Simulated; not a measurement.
# H2Y2C, a composed functional: a self-consistent calculation at fixed positions

Program: an electronic-structure code (development build), plane waves with its own PAW datasets. The cell is a slab in vacuum. It was generated, and needn't be a real material.

## Input

Lengths are in Å, energies in eV and positions fractional. Keys for the starting density, mixing and convergence are left out.

```yaml
crystal:
  lattice:
    - [3.702623, 0.0, 0.0]
    - [-0.114497, -5.966387, 0.0]
    - [0.0, 0.0, 19.1895315]
  atoms:
    - { symbol: H, position: [0.406109, 0.566307, 0.44294985] }
    - { symbol: H, position: [0.893822, 0.393016, 0.5049643] }
    - { symbol: "Y", position: [0.358879, 0.256905, 0.45929261] }
    - { symbol: "Y", position: [0.901896, 0.770402, 0.506478] }
    - { symbol: C, position: [0.436581, 0.006883, 0.55705016] }
kpoints:
  mp_grid: { grid: [5, 3, 1], shift: [0.0, 0.0, 0.0] }
magnetization:
  spin_polarized: false
scf:
  occupations: { method: cold, width: 0.1267 }
  lower_state_search: "off"
hamiltonian:
  pseudopotentials: { kind: paw }
  xc: { exchange: r2scan, correlation: pbesol }
efield:
  axis: 3
  dipole_correction: true
  amplitude: 0.145
basis:
  ecutwfc: 500
```

## Result

- Free energy: -8014.5282 eV per cell, -1602.9056 eV per atom (its zero depends on the PAW datasets)
- Energy extrapolated to zero smearing: -8014.5319 eV per cell
- Valence electrons: 28
- k-points at the start of the run: 8
- Spin: not polarised

Electrons near each atom are the smooth valence density's integral over a sphere (radii in Å: H 0.66, Y 1.40, C 1.06). The spheres may overlap, only waves up to 11 Å⁻¹ are summed, and the values aren't ionic charges.

| Atom | Electrons |
|---|---|
| H 1 | 0.72 |
| H 2 | 0.70 |
| Y 3 | 8.92 |
| Y 4 | 8.75 |
| C 5 | 3.35 |

Long-wave Fourier components of the smooth valence density, as its integral over the cell times exp(-iG·r), in electrons:

| h k l | d, Å | Re | Im |
|---|---|---|---|
| 0 0 1 | 19.189 | -26.7 | -1.14 |
| 0 0 2 | 9.595 | 23.3 | 2.04 |
| 0 0 3 | 6.396 | -18.5 | -2.63 |
| 0 1 0 | 5.966 | 2.95 | -0.45 |
| 0 1 1 | 5.697 | -4.82 | 1.92 |
| 0 1 -1 | 5.697 | -0.57 | -1.51 |
| 0 1 2 | 5.067 | 5.98 | -2.67 |
| 0 1 -2 | 5.067 | -1.90 | 3.57 |
| 0 0 4 | 4.797 | 13.5 | 2.94 |
| 0 1 3 | 4.363 | -6.44 | 2.58 |
| 0 1 -3 | 4.363 | 4.06 | -5.33 |
| 0 0 5 | 3.838 | -8.76 | -3.01 |
| 0 1 4 | 3.739 | 6.34 | -1.73 |
| 0 1 -4 | 3.739 | -5.61 | 6.51 |

This state isn't known to be the ground state.
